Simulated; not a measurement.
# W2Li2O8Ni, a composed functional +U: a self-consistent calculation at fixed positions

Program: an electronic-structure code (development build), plane waves with its own PAW datasets. The cell is a slab in vacuum. It was generated, and needn't be a real material.

## Input

Lengths are in Å, energies in eV and positions fractional. Keys for the starting density, mixing and convergence are left out.

```yaml
crystal:
  lattice:
    - [5.830115, 0.0, 0.0]
    - [0.128362, 4.893283, 0.0]
    - [0.0, 0.0, 13.618373]
  atoms:
    - { symbol: W, position: [0.717689, 0.801934, 0.058255] }
    - { symbol: W, position: [0.371214, 0.32415, 0.035345] }
    - { symbol: Li, position: [0.483641, 0.276735, 0.233686] }
    - { symbol: Li, position: [0.925648, 0.307771, 0.191308] }
    - { symbol: O, position: [0.213055, 0.144345, 0.297767] }
    - { symbol: O, position: [0.220396, 0.461489, 0.13401] }
    - { symbol: O, position: [0.932208, 0.945966, 0.133764] }
    - { symbol: O, position: [0.462293, 0.646837, 0.30413] }
    - { symbol: O, position: [0.44862, 0.988445, 0.118686] }
    - { symbol: O, position: [0.970651, 0.613889, 0.309126] }
    - { symbol: O, position: [0.655081, 0.497331, 0.12252] }
    - { symbol: O, position: [0.76662, 0.117243, 0.30636] }
    - { symbol: Ni, position: [0.203751, 0.807752, 0.213414] }
kpoints:
  mp_grid: { grid: [3, 4, 1], shift: [0.5, 0.5, 0.0] }
magnetization:
  spin_polarized: false
scf:
  occupations: { method: methfessel_paxton, width: 0.0346 }
  lower_state_search: "off"
hamiltonian:
  pseudopotentials: { kind: paw }
  xc: { exchange: b88, correlation: pbe }
  hubbard:
    projectors: all-electron-ortho-atomic
    sites: [{ species: Ni, l: d, u_eff: 4.81 }]
basis:
  ecutwfc: 420
```

## Result

- Free energy: -31628.1914 eV per cell, -2432.9378 eV per atom (its zero depends on the PAW datasets)
- Energy extrapolated to zero smearing: -31628.1905 eV per cell
- Valence electrons: 100
- k-points at the start of the run: 6
- Spin: not polarised

Electrons near each atom are the smooth valence density's integral over a sphere (radii in Å: W 1.40, Li 1.40, O 0.95, Ni 1.38). The spheres may overlap, only waves up to 11 Å⁻¹ are summed, and the values aren't ionic charges.

| Atom | Electrons |
|---|---|
| W 1 | 13.19 |
| W 2 | 12.78 |
| Li 3 | 3.51 |
| Li 4 | 3.45 |
| O 5 | 5.30 |
| O 6 | 5.79 |
| O 7 | 5.75 |
| O 8 | 5.24 |
| O 9 | 5.69 |
| O 10 | 5.19 |
| O 11 | 5.76 |
| O 12 | 5.20 |
| Ni 13 | 17.69 |

Eigenvalues of the Hubbard occupation matrices (for one spin):

- Ni 13 3d: 0.59 0.66 0.98 0.99 0.99

Long-wave Fourier components of the smooth valence density, as the integral over the cell of the density times exp(-iG·r), in electrons:

| h k l | d, Å | Re | Im |
|---|---|---|---|
| 0 0 1 | 13.618 | 39.2 | -69.9 |
| 0 0 2 | 6.809 | -18.0 | -30.9 |
| 1 0 0 | 5.828 | -6.15 | -12.3 |
| 1 0 1 | 5.358 | -23.6 | -3.32 |
| 1 0 -1 | 5.358 | 2.12 | 1.02 |
| 0 1 0 | 4.893 | 2.93 | 11.7 |
| 0 1 1 | 4.605 | 11.4 | -1.51 |
| 0 1 -1 | 4.605 | -12.2 | 7.18 |
| 0 0 3 | 4.540 | 2.30 | -3.44 |
| 1 0 2 | 4.428 | -16.7 | 19.3 |
| 1 0 -2 | 4.428 | -10.1 | 9.36 |
| 0 1 2 | 3.974 | 1.62 | -11.7 |
| 0 1 -2 | 3.974 | -12.4 | -7.55 |
| 1 1 0 | 3.797 | 3.29 | 9.08 |

This state isn't known to be the ground state. Spin polarisation was switched off, and a magnetic state may lie much lower.
